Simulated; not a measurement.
# Tl4Sm3Zn, PBE: a self-consistent calculation at fixed positions

Program: an electronic-structure code (development build), plane waves with its own PAW datasets. The cell is a crystal's, with a point defect. It was generated, and needn't be a real material.

## Input

Lengths are in Å, energies in eV and positions fractional. Keys for the starting density, mixing and convergence are left out.

```yaml
crystal:
  lattice:
    - [3.729924, 3.739445, -3.756701]
    - [-3.725782, 3.762515, 3.783912]
    - [3.742469, 0.015677, 3.784922]
  atoms:
    - { symbol: Tl, position: [0.246988, 0.269845, 0.508476] }
    - { symbol: Tl, position: [0.758596, 0.751755, 0.49995] }
    - { symbol: Tl, position: [0.492235, 0.01348, 0.995881] }
    - { symbol: Tl, position: [0.995631, 0.501622, 0.009987] }
    - { symbol: Sm, position: [0.989897, 0.995699, 0.994282] }
    - { symbol: Zn, position: [0.502704, 0.520628, 0.986055] }
    - { symbol: Sm, position: [0.734523, 0.241753, 0.517494] }
    - { symbol: Sm, position: [0.264363, 0.728895, 0.512857] }
kpoints:
  mp_grid: { grid: [3, 3, 4], shift: [0.5, 0.0, 0.5] }
magnetization:
  spin_polarized: false
scf:
  occupations: { method: fermi_dirac }
  lower_state_search: "off"
hamiltonian:
  pseudopotentials: { kind: paw }
  xc: pbe
basis:
  ecutwfc: 420
```

## Result

- Free energy: -73817.8638 eV per cell, -9227.2330 eV per atom (its zero depends on the PAW datasets)
- Energy extrapolated to zero smearing: -73816.7235 eV per cell
- Valence electrons: 112
- k-points at the start of the run: 18
- Spin: not polarised

Electrons near each atom are the smooth valence density's integral over a sphere (radii in Å: Tl 1.40, Sm 1.40, Zn 1.40). The spheres may overlap, only waves up to 11 Å⁻¹ are summed, and the values aren't ionic charges.

| Atom | Electrons |
|---|---|
| Tl 1 | 11.41 |
| Tl 2 | 11.41 |
| Tl 3 | 11.41 |
| Tl 4 | 11.39 |
| Sm 5 | 13.72 |
| Zn 6 | 10.95 |
| Sm 7 | 13.73 |
| Sm 8 | 13.74 |

Long-wave Fourier components of the smooth valence density, as its integral over the cell times exp(-iG·r), in electrons:

| h k l | d, Å | Re | Im |
|---|---|---|---|
| 0 1 0 | 6.137 | 0.26 | 0.94 |
| 1 0 0 | 6.112 | 0.81 | 0.77 |
| 0 0 1 | 5.322 | -2.14 | 3.98 |
| 1 -1 0 | 5.302 | -2.00 | 3.16 |
| 0 1 1 | 4.043 | 4.01 | 1.10 |
| 1 0 -1 | 4.017 | 2.53 | 2.14 |
| 1 0 1 | 4.010 | 2.82 | -0.71 |
| 0 1 -1 | 3.998 | 2.54 | 0.60 |
| 1 -1 -1 | 3.777 | 6.67 | -2.71 |
| 1 1 0 | 3.751 | 6.40 | 3.20 |
| 1 -1 1 | 3.735 | 6.04 | -2.73 |
| 1 -2 0 | 3.203 | 1.73 | -4.13 |
| 2 -1 0 | 3.192 | 6.27 | 0.63 |
| 1 1 1 | 3.075 | -0.41 | -0.58 |

This state isn't known to be the ground state.
